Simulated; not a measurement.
# CuSe, BLYP: a self-consistent calculation at fixed positions

Program: an electronic-structure code (development build), plane waves with its own PAW datasets. The cell is a known structure type with other elements put in, then strained and with its atoms displaced. It was generated, and needn't be a real material.

## Input

Lengths are in Å, energies in eV and positions fractional. Keys for the starting density, mixing and convergence are left out.

```yaml
crystal:
  lattice:
    - [0.00112, 2.790727, 2.753418]
    - [2.784588, 0.002263, 2.752275]
    - [2.780392, 2.785389, 0.006458]
  atoms:
    - { symbol: Cu, position: [0.002571, 0.95634, 0.982434] }
    - { symbol: Se, position: [0.26545, 0.284732, 0.217296] }
kpoints:
  mp_grid: { grid: [6, 6, 6], shift: [0.0, 0.5, 0.5] }
magnetization:
  spin_polarized: false
scf:
  occupations: { method: fermi_dirac, width: 0.0871 }
  lower_state_search: "off"
hamiltonian:
  pseudopotentials: { kind: paw }
  xc: blyp
basis:
  ecutwfc: 420
```

## Result

- Free energy: -12114.5288 eV per cell, -6057.2644 eV per atom (its zero depends on the PAW datasets)
- Energy extrapolated to zero smearing: -12114.5094 eV per cell
- Valence electrons: 35
- k-points at the start of the run: 108
- Spin: not polarised

Electrons near each atom are the smooth valence density's integral over a sphere (radii in Å: Cu 1.40, Se 1.40). The spheres may overlap, only waves up to 11 Å⁻¹ are summed, and the values aren't ionic charges.

| Atom | Electrons |
|---|---|
| Cu 1 | 18.67 |
| Se 2 | 15.16 |

Long-wave Fourier components of the smooth valence density, as the integral over the cell of the density times exp(-iG·r), in electrons:

| h k l | d, Å | Re | Im |
|---|---|---|---|
| 1 1 1 | 3.205 | 15.2 | 16.6 |
| 1 0 0 | 3.204 | 13.8 | -11.5 |
| 0 1 0 | 3.202 | 11.9 | -6.97 |
| 0 0 1 | 3.195 | 17.1 | -9.43 |
| 1 0 1 | 2.787 | 3.69 | 0.19 |
| 0 1 1 | 2.782 | 2.66 | 5.41 |
| 1 1 0 | 2.750 | 3.73 | 6.76 |
| 1 -1 0 | 1.970 | 18.3 | -2.31 |
| 1 1 2 | 1.968 | 17.6 | 5.92 |
| 2 1 1 | 1.960 | 18.0 | 2.30 |
| 1 2 1 | 1.958 | 16.1 | 4.27 |
| 0 1 -1 | 1.955 | 17.9 | -1.28 |
| 1 0 -1 | 1.954 | 18.3 | -3.67 |
| 2 0 1 | 1.680 | 9.61 | 7.18 |

This state isn't known to be the ground state.
